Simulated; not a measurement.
# O6Ti2Co2, a composed functional: a self-consistent calculation at fixed positions

Program: an electronic-structure code (development build), plane waves with its own PAW datasets. The cell matches entry 2310633 of the Crystallography Open Database, at 1.039 times its volume per atom.

## Input

Lengths are in Å, energies in eV and positions fractional. Keys for the starting density, mixing and convergence are left out.

```yaml
crystal:
  lattice:
    - [5.554537, 0.0, 0.0]
    - [3.18595425, 4.55000902, 0.0]
    - [3.18595425, 1.65850215, 4.23697765]
  atoms:
    - { symbol: O, position: [0.558, 0.956, 0.221] }
    - { symbol: O, position: [0.221, 0.558, 0.956] }
    - { symbol: O, position: [0.956, 0.221, 0.558] }
    - { symbol: O, position: [0.442, 0.044, 0.779] }
    - { symbol: O, position: [0.779, 0.442, 0.044] }
    - { symbol: O, position: [0.044, 0.779, 0.442] }
    - { symbol: Ti, position: [0.1465, 0.1465, 0.1465] }
    - { symbol: Ti, position: [0.8535, 0.8535, 0.8535] }
    - { symbol: Co, position: [0.3549, 0.3549, 0.3549] }
    - { symbol: Co, position: [0.6451, 0.6451, 0.6451] }
kpoints:
  mp_grid: { grid: [4, 4, 4], shift: [0.0, 0.0, 0.0] }
magnetization:
  spin_polarized: false
scf:
  occupations: { method: methfessel_paxton, width: 0.032 }
  lower_state_search: "off"
hamiltonian:
  pseudopotentials: { kind: paw }
  xc:
    exchange: { pbe: { weight: 1.0, kappa: 0.87, mu: 0.1854 } }
    correlation: pbe
basis:
  ecutwfc: 420
```

## Result

- Free energy: -18600.5297 eV per cell, -1860.0530 eV per atom (its zero depends on the PAW datasets)
- Energy extrapolated to zero smearing: -18600.5299 eV per cell
- Valence electrons: 94
- k-points at the start of the run: 14
- Spin: not polarised

Electrons near each atom are the smooth valence density's integral over a sphere (radii in Å: O 0.95, Ti 1.40, Co 1.39). The spheres may overlap, only waves up to 11 Å⁻¹ are summed, and the values aren't ionic charges.

| Atom | Electrons |
|---|---|
| O 1 | 5.69 |
| O 2 | 5.69 |
| O 3 | 5.69 |
| O 4 | 5.69 |
| O 5 | 5.69 |
| O 6 | 5.69 |
| Ti 7 | 11.93 |
| Ti 8 | 11.93 |
| Co 9 | 16.40 |
| Co 10 | 16.40 |

Long-wave Fourier components of the smooth valence density, as its integral over the cell times exp(-iG·r), in electrons:

| h k l | d, Å | Re | Im |
|---|---|---|---|
| 1 1 1 | 4.699 | 6.61 | 0.00 |
| 0 1 0 | 4.237 | -4.54 | 0.00 |
| 1 0 0 | 4.237 | -4.54 | 0.00 |
| 0 0 1 | 4.237 | -4.54 | 0.00 |
| 0 1 1 | 3.758 | -15.0 | 0.00 |
| 1 1 0 | 3.758 | -15.0 | 0.00 |
| 1 0 1 | 3.758 | -15.0 | 0.00 |
| 1 2 1 | 2.761 | -29.6 | 0.00 |
| 2 1 1 | 2.761 | -29.6 | 0.00 |
| 1 1 2 | 2.761 | -29.6 | 0.00 |
| 1 -1 0 | 2.565 | 24.3 | 0.00 |
| 0 1 -1 | 2.565 | 24.3 | 0.00 |
| 1 0 -1 | 2.565 | 24.3 | 0.00 |
| 1 2 2 | 2.381 | 1.03 | 0.00 |

This state isn't known to be the ground state.
